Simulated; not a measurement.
# Ge2Te2Zr2, r2SCAN: a self-consistent calculation at fixed positions

Program: an electronic-structure code (development build), plane waves with its own PAW datasets. The cell is a slab in vacuum. It was generated, and needn't be a real material.

## Input

Lengths are in Å, energies in eV and positions fractional. Keys for the starting density, mixing and convergence are left out.

```yaml
crystal:
  lattice:
    - [5.624444, 0.0, 0.0]
    - [0.456721, -8.940552, 0.0]
    - [0.0, 0.0, 9.970304]
  atoms:
    - { symbol: Ge, position: [0.114986, 0.999462, 0.073105] }
    - { symbol: Ge, position: [0.651054, 0.97973, 0.067432] }
    - { symbol: Te, position: [0.314968, 0.660005, 0.20415] }
    - { symbol: Te, position: [0.86354, 0.329606, 0.242994] }
    - { symbol: Zr, position: [0.390716, 0.232215, 0.234552] }
    - { symbol: Zr, position: [0.858257, 0.777235, 0.229877] }
kpoints:
  mp_grid: { grid: [3, 2, 1], shift: [0.0, 0.5, 0.0] }
magnetization:
  spin_polarized: false
scf:
  occupations: { method: methfessel_paxton, width: 0.1764 }
  lower_state_search: "off"
hamiltonian:
  pseudopotentials: { kind: paw }
  xc: r2scan
basis:
  ecutwfc: 500
```

## Result

- Free energy: -30980.9231 eV per cell, -5163.4872 eV per atom (its zero depends on the PAW datasets)
- Energy extrapolated to zero smearing: -30980.9336 eV per cell
- Valence electrons: 84
- k-points at the start of the run: 3
- Spin: not polarised

Electrons near each atom are the smooth valence density's integral over a sphere (radii in Å: Ge 1.40, Te 1.40, Zr 1.40). The spheres may overlap, only waves up to 11 Å⁻¹ are summed, and the values aren't ionic charges.

| Atom | Electrons |
|---|---|
| Ge 1 | 12.61 |
| Ge 2 | 12.77 |
| Te 3 | 14.10 |
| Te 4 | 14.11 |
| Zr 5 | 9.72 |
| Zr 6 | 9.86 |

Long-wave Fourier components of the smooth valence density, as its integral over the cell times exp(-iG·r), in electrons:

| h k l | d, Å | Re | Im |
|---|---|---|---|
| 0 0 1 | 9.970 | 32.0 | -62.9 |
| 0 1 0 | 8.941 | 14.3 | 1.13 |
| 0 1 1 | 6.656 | 20.7 | 5.05 |
| 0 1 -1 | 6.656 | 21.4 | 4.34 |
| 1 0 0 | 5.617 | 4.28 | 1.12 |
| 0 0 2 | 4.985 | -26.0 | -30.8 |
| 1 0 1 | 4.894 | 0.71 | -4.12 |
| 1 0 -1 | 4.894 | 0.46 | 2.71 |
| 1 1 0 | 4.870 | 6.39 | 3.26 |
| 1 -1 0 | 4.651 | -4.62 | 4.69 |
| 0 2 0 | 4.470 | -4.72 | 3.11 |
| 1 1 1 | 4.375 | 4.84 | -3.06 |
| 1 1 -1 | 4.375 | 0.56 | 7.99 |
| 0 1 2 | 4.354 | 29.6 | -11.3 |

This state isn't known to be the ground state.
